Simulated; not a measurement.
# P2Fe2Se6, PBE: a self-consistent calculation at fixed positions

Program: an electronic-structure code (development build), plane waves with its own PAW datasets. The cell matches entry 1527653 of the Crystallography Open Database, at 1.041 times its volume per atom.

## Input

Lengths are in Å, energies in eV and positions fractional. Keys for the starting density, mixing and convergence are left out.

```yaml
crystal:
  lattice:
    - [6.350295, 0.0, 0.0]
    - [-3.175147, 5.499517, 0.0]
    - [-3.175147, 1.833172, 6.689856]
  atoms:
    - { symbol: P, position: [0.5569, 0.4431, 0.6707] }
    - { symbol: Fe, position: [0.8313, 0.1687, 0.4939] }
    - { symbol: Fe, position: [0.1658, 0.8342, 0.4974] }
    - { symbol: Se, position: [0.5697, 0.0582, 0.7438] }
    - { symbol: Se, position: [0.9418, 0.7677, 0.7438] }
    - { symbol: Se, position: [0.2323, 0.4303, 0.7438] }
    - { symbol: P, position: [0.4437, 0.5563, 0.3311] }
    - { symbol: Se, position: [0.4115, 0.917, 0.24] }
    - { symbol: Se, position: [0.083, 0.2545, 0.24] }
    - { symbol: Se, position: [0.7455, 0.5885, 0.24] }
kpoints:
  mp_grid: { grid: [4, 4, 3], shift: [0.0, 0.0, 0.0] }
magnetization:
  spin_polarized: false
scf:
  occupations: { method: fermi_dirac }
  lower_state_search: "off"
hamiltonian:
  pseudopotentials: { kind: paw }
  xc: pbe
basis:
  ecutwfc: 420
```

## Result

- Free energy: -43286.2016 eV per cell, -4328.6202 eV per atom (its zero depends on the PAW datasets)
- Energy extrapolated to zero smearing: -43286.0584 eV per cell
- Valence electrons: 138
- k-points at the start of the run: 26
- Spin: not polarised

Electrons near each atom are the smooth valence density's integral over a sphere (radii in Å: P 1.39, Fe 1.40, Se 1.40). The spheres may overlap, only waves up to 11 Å⁻¹ are summed, and the values aren't ionic charges.

| Atom | Electrons |
|---|---|
| P 1 | 4.74 |
| Fe 2 | 15.21 |
| Fe 3 | 15.33 |
| Se 4 | 14.94 |
| Se 5 | 14.94 |
| Se 6 | 14.94 |
| P 7 | 5.09 |
| Se 8 | 15.03 |
| Se 9 | 15.03 |
| Se 10 | 15.03 |

Long-wave Fourier components of the smooth valence density, as the integral over the cell of the density times exp(-iG·r), in electrons:

| h k l | d, Å | Re | Im |
|---|---|---|---|
| 0 0 1 | 6.690 | -32.4 | -0.76 |
| 1 0 0 | 5.304 | 9.37 | -3.18 |
| 0 1 0 | 5.304 | 9.37 | 3.18 |
| 1 -1 -1 | 5.304 | 9.37 | 3.18 |
| 0 1 1 | 4.823 | -11.7 | 1.67 |
| 1 0 -1 | 4.823 | -11.7 | -1.67 |
| 1 -1 0 | 4.823 | -11.7 | 1.67 |
| 1 0 1 | 3.707 | -9.39 | 1.48 |
| 1 -1 -2 | 3.707 | -9.39 | -1.48 |
| 0 1 -1 | 3.707 | -9.39 | -1.48 |
| 0 0 2 | 3.345 | -46.8 | -5.74 |
| 0 1 2 | 3.242 | 11.8 | -2.25 |
| 1 0 -2 | 3.242 | 11.8 | 2.25 |
| 1 -1 1 | 3.242 | 11.8 | -2.25 |

This state isn't known to be the ground state. Spin polarisation was switched off, and a magnetic state may lie much lower.
